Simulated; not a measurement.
# BPd3W, PBE: a self-consistent calculation at fixed positions

Program: an electronic-structure code (development build), plane waves with its own PAW datasets. The cell is a known structure type with other elements put in, then strained and with its atoms displaced. It was generated, and needn't be a real material.

## Input

Lengths are in Å, energies in eV and positions fractional. Keys for the starting density, mixing and convergence are left out.

```yaml
crystal:
  lattice:
    - [3.761641, 0.020952, 0.018843]
    - [0.020952, 3.977832, 0.052676]
    - [0.018843, 0.052676, 3.810904]
  atoms:
    - { symbol: B, position: [0.481054, 0.508247, 0.500865] }
    - { symbol: Pd, position: [0.990035, 0.528088, 0.531512] }
    - { symbol: Pd, position: [0.533603, 0.990763, 0.514421] }
    - { symbol: Pd, position: [0.500514, 0.46329, 0.039488] }
    - { symbol: W, position: [0.008865, 0.011193, 0.991959] }
kpoints:
  mp_grid: { grid: [5, 5, 5], shift: [0.5, 0.5, 0.0] }
magnetization:
  spin_polarized: false
scf:
  occupations: { method: fermi_dirac }
  lower_state_search: "off"
hamiltonian:
  pseudopotentials: { kind: paw }
  xc: pbe
basis:
  ecutwfc: 420
```

## Result

- Free energy: -31453.3748 eV per cell, -6290.6750 eV per atom (its zero depends on the PAW datasets)
- Energy extrapolated to zero smearing: -31453.2795 eV per cell
- Valence electrons: 71
- k-points at the start of the run: 63
- Spin: not polarised

Electrons near each atom are the smooth valence density's integral over a sphere (radii in Å: B 1.15, Pd 1.40, W 1.40). The spheres may overlap, only waves up to 11 Å⁻¹ are summed, and the values aren't ionic charges.

| Atom | Electrons |
|---|---|
| B 1 | 4.59 |
| Pd 2 | 18.37 |
| Pd 3 | 18.23 |
| Pd 4 | 18.34 |
| W 5 | 12.56 |

Long-wave Fourier components of the smooth valence density, as its integral over the cell times exp(-iG·r), in electrons:

| h k l | d, Å | Re | Im |
|---|---|---|---|
| 0 1 0 | 3.977 | -5.75 | -0.49 |
| 0 0 1 | 3.810 | -6.36 | 1.03 |
| 1 0 0 | 3.761 | -5.94 | 2.99 |
| 0 1 1 | 2.789 | -3.76 | -3.66 |
| 1 1 0 | 2.747 | -3.16 | 4.59 |
| 1 -1 0 | 2.718 | -2.65 | -1.84 |
| 0 1 -1 | 2.715 | -1.75 | -7.20 |
| 1 0 1 | 2.690 | -3.09 | 1.08 |
| 1 0 -1 | 2.664 | -2.50 | -7.08 |
| 1 1 1 | 2.256 | 29.5 | -5.39 |
| 1 -1 -1 | 2.225 | 28.7 | 1.94 |
| 1 1 -1 | 2.202 | 28.1 | 3.22 |
| 1 -1 1 | 2.201 | 27.7 | -6.41 |
| 0 2 0 | 1.988 | 25.0 | 0.97 |

This state isn't known to be the ground state.
